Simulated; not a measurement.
# Na2B2F8, r2SCAN: a self-consistent calculation at fixed positions

Program: an electronic-structure code (development build), plane waves with its own PAW datasets. The cell is strained, with displaced atoms. It was generated, and needn't be a real material.

## Input

Lengths are in Å, energies in eV and positions fractional. Keys for the starting density, mixing and convergence are left out.

```yaml
crystal:
  lattice:
    - [3.477916, 3.174354, -0.002775]
    - [3.460311, -3.155133, 0.028172]
    - [-0.025228, 0.033565, -6.999164]
  atoms:
    - { symbol: Na, position: [0.663393, 0.343407, 0.765462] }
    - { symbol: Na, position: [0.333438, 0.6599, 0.238158] }
    - { symbol: B, position: [0.142702, 0.824015, 0.752898] }
    - { symbol: B, position: [0.807547, 0.148198, 0.255862] }
    - { symbol: F, position: [0.302533, 0.726596, 0.896872] }
    - { symbol: F, position: [0.726018, 0.281025, 0.407831] }
    - { symbol: F, position: [0.726874, 0.273396, 0.081867] }
    - { symbol: F, position: [0.297131, 0.717814, 0.583401] }
    - { symbol: F, position: [0.20552, 0.133129, 0.751983] }
    - { symbol: F, position: [0.808489, 0.881858, 0.253728] }
    - { symbol: F, position: [0.135543, 0.207888, 0.238705] }
    - { symbol: F, position: [0.865534, 0.798632, 0.743504] }
kpoints:
  mp_grid: { grid: [4, 4, 3], shift: [0.5, 0.0, 0.0] }
magnetization:
  spin_polarized: false
scf:
  occupations: { method: gaussian, width: 0.0171 }
  lower_state_search: "off"
hamiltonian:
  pseudopotentials: { kind: paw }
  xc: r2scan
basis:
  ecutwfc: 500
```

## Result

- Free energy: -9781.4896 eV per cell, -815.1241 eV per atom (its zero depends on the PAW datasets)
- Energy extrapolated to zero smearing: -9781.4896 eV per cell
- Valence electrons: 80
- k-points at the start of the run: 24
- Spin: not polarised

Electrons near each atom are the smooth valence density's integral over a sphere (radii in Å: Na 1.40, B 1.15, F 0.96). The spheres may overlap, only waves up to 11 Å⁻¹ are summed, and the values aren't ionic charges.

| Atom | Electrons |
|---|---|
| Na 1 | 8.21 |
| Na 2 | 8.18 |
| B 3 | 6.31 |
| B 4 | 7.15 |
| F 5 | 6.93 |
| F 6 | 6.96 |
| F 7 | 6.88 |
| F 8 | 6.84 |
| F 9 | 6.82 |
| F 10 | 6.98 |
| F 11 | 6.79 |
| F 12 | 6.90 |

Long-wave Fourier components of the smooth valence density, as its integral over the cell times exp(-iG·r), in electrons:

| h k l | d, Å | Re | Im |
|---|---|---|---|
| 0 0 1 | 6.999 | 1.24 | 0.42 |
| 1 0 0 | 4.689 | 0.74 | 0.24 |
| 0 1 0 | 4.663 | 1.80 | -0.44 |
| 0 1 -1 | 3.902 | 6.26 | -1.00 |
| 1 0 1 | 3.900 | 4.65 | -1.35 |
| 1 0 -1 | 3.891 | -5.80 | 1.47 |
| 0 1 1 | 3.859 | -6.50 | -2.11 |
| 0 0 2 | 3.499 | -29.9 | 0.45 |
| 1 1 0 | 3.469 | 28.3 | -0.74 |
| 1 -1 0 | 3.165 | -7.40 | 1.80 |
| 1 1 -1 | 3.117 | -1.09 | -0.51 |
| 1 1 1 | 3.099 | 2.70 | -1.26 |
| 1 -1 1 | 2.894 | 17.9 | 0.38 |
| 1 -1 -1 | 2.873 | -18.5 | -0.62 |

This state isn't known to be the ground state.
